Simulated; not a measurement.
# Co2, PBEsol: a self-consistent calculation at fixed positions

Program: an electronic-structure code (development build), plane waves with its own PAW datasets. The cell is a known structure type with other elements put in, at an estimated volume. It was generated, and needn't be a real material.

## Input

Lengths are in Å, energies in eV and positions fractional. Keys for the starting density, mixing and convergence are left out.

```yaml
crystal:
  lattice:
    - [2.57590289, 0.0, 0.0]
    - [0.0, 2.57590289, 0.0]
    - [0.0, 0.0, 3.64287681]
  atoms:
    - { symbol: Co, position: [0.0, 0.0, 0.0], spin: 2.24, spin_axis: [-0.12434, -0.90779, -0.40058] }
    - { symbol: Co, position: [0.5, 0.5, 0.5], spin: 2.24, spin_axis: [0.25753, 0.5046, -0.82405] }
kpoints:
  mp_grid: { grid: [7, 7, 5], shift: [0.0, 0.0, 0.0] }
magnetization:
  noncollinear: true
  spin_orbit: false
scf:
  occupations: { method: gaussian, width: 0.2909 }
hamiltonian:
  pseudopotentials: { kind: paw }
  xc: pbesol
basis:
  ecutwfc: 420
```

## Result

The moments were held by a constraint that the input above leaves out: spin_locking {"lock_directions": true}.

- Free energy: -10185.3547 eV per cell, -5092.6774 eV per atom (its zero depends on the PAW datasets)
- Energy extrapolated to zero smearing: -10185.2587 eV per cell
- Valence electrons: 34
- k-points at the start of the run: 30
- Spin: spinor wavefunctions
- Total spin moment of the cell: about (0.2, -0.6, -1.8) μB

Electrons near each atom are the smooth valence density's integral over a sphere (radii in Å: Co 1.39). The spheres may overlap, only waves up to 11 Å⁻¹ are summed, and the values aren't ionic charges. The spin moments are the program's own, under a smooth weight round each atom that overlaps its neighbours', so an atom can show some of a neighbour's spin and they needn't add up to the total.

| Atom | Electrons | Spin moment (x, y, z), μB |
|---|---|---|
| Co 1 | 16.77 | -0.18, -1.31, -0.58 |
| Co 2 | 16.77 | 0.37, 0.72, -1.19 |

Long-wave Fourier components of the smooth valence density, as its integral over the cell times exp(-iG·r), in electrons:

| h k l | d, Å | Re | Im |
|---|---|---|---|
| 0 1 1 | 2.103 | 19.8 | 0.00 |
| 0 1 -1 | 2.103 | 19.8 | 0.00 |
| 1 0 1 | 2.103 | 19.8 | 0.00 |
| 1 0 -1 | 2.103 | 19.8 | 0.00 |
| 0 0 2 | 1.821 | 17.5 | 0.00 |
| 1 1 0 | 1.821 | 17.5 | 0.00 |
| 1 -1 0 | 1.821 | 17.5 | 0.00 |
| 1 1 2 | 1.288 | 11.4 | 0.00 |
| 1 1 -2 | 1.288 | 11.4 | 0.00 |
| 1 -1 2 | 1.288 | 11.4 | 0.00 |
| 1 -1 -2 | 1.288 | 11.4 | 0.00 |
| 0 2 0 | 1.288 | 11.5 | 0.00 |
| 2 0 0 | 1.288 | 11.5 | 0.00 |
| 0 1 3 | 1.098 | 8.55 | 0.00 |
